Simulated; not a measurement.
# Hf2Sb4, r2SCAN: a self-consistent calculation at fixed positions

Program: an electronic-structure code (development build), plane waves with its own PAW datasets. The cell is a known structure type with other elements put in, then strained and with its atoms displaced. It was generated, and needn't be a real material.

## Input

Lengths are in Å, energies in eV and positions fractional. Keys for the starting density, mixing and convergence are left out.

```yaml
crystal:
  lattice:
    - [4.456813, 0.043715, -0.009838]
    - [2.142452, -8.57034, -0.001156]
    - [0.009746, 0.001896, -4.229244]
  atoms:
    - { symbol: Hf, position: [0.131103, 0.798193, 0.769556] }
    - { symbol: Hf, position: [0.905579, 0.202202, 0.240469] }
    - { symbol: Sb, position: [0.765423, 0.497822, 0.767532] }
    - { symbol: Sb, position: [0.265118, 0.491689, 0.25586] }
    - { symbol: Sb, position: [0.454082, 0.117357, 0.748055] }
    - { symbol: Sb, position: [0.563046, 0.882445, 0.275469] }
kpoints:
  mp_grid: { grid: [4, 2, 4], shift: [0.0, 0.0, 0.5] }
magnetization:
  spin_polarized: false
scf:
  occupations: { method: fermi_dirac }
  lower_state_search: "off"
hamiltonian:
  pseudopotentials: { kind: paw }
  xc: r2scan
basis:
  ecutwfc: 500
```

## Result

- Free energy: -57461.9437 eV per cell, -9576.9906 eV per atom (its zero depends on the PAW datasets)
- Energy extrapolated to zero smearing: -57461.8635 eV per cell
- Valence electrons: 112
- k-points at the start of the run: 16
- Spin: not polarised

Electrons near each atom are the smooth valence density's integral over a sphere (radii in Å: Hf 1.40, Sb 1.40). The spheres may overlap, only waves up to 11 Å⁻¹ are summed, and the values aren't ionic charges.

| Atom | Electrons |
|---|---|
| Hf 1 | 23.65 |
| Hf 2 | 23.66 |
| Sb 3 | 13.08 |
| Sb 4 | 13.07 |
| Sb 5 | 13.16 |
| Sb 6 | 13.17 |

Long-wave Fourier components of the smooth valence density, as its integral over the cell times exp(-iG·r), in electrons:

| h k l | d, Å | Re | Im |
|---|---|---|---|
| 0 1 0 | 8.591 | 7.29 | -0.92 |
| 1 0 0 | 4.334 | 10.2 | -2.50 |
| 0 2 0 | 4.295 | -9.75 | 1.58 |
| 1 1 0 | 4.293 | 13.8 | -2.99 |
| 0 0 1 | 4.229 | 2.67 | -0.04 |
| 0 1 -1 | 3.796 | 22.8 | -0.04 |
| 0 1 1 | 3.793 | -24.8 | 0.29 |
| 1 -1 0 | 3.551 | -24.1 | 2.20 |
| 1 2 0 | 3.484 | -17.2 | 1.55 |
| 1 0 1 | 3.034 | 14.4 | -1.59 |
| 1 0 -1 | 3.020 | -6.64 | 1.21 |
| 1 1 1 | 3.019 | -3.14 | 0.56 |
| 0 2 -1 | 3.015 | -0.92 | -0.87 |
| 0 2 1 | 3.012 | -3.20 | -0.53 |

This state isn't known to be the ground state.
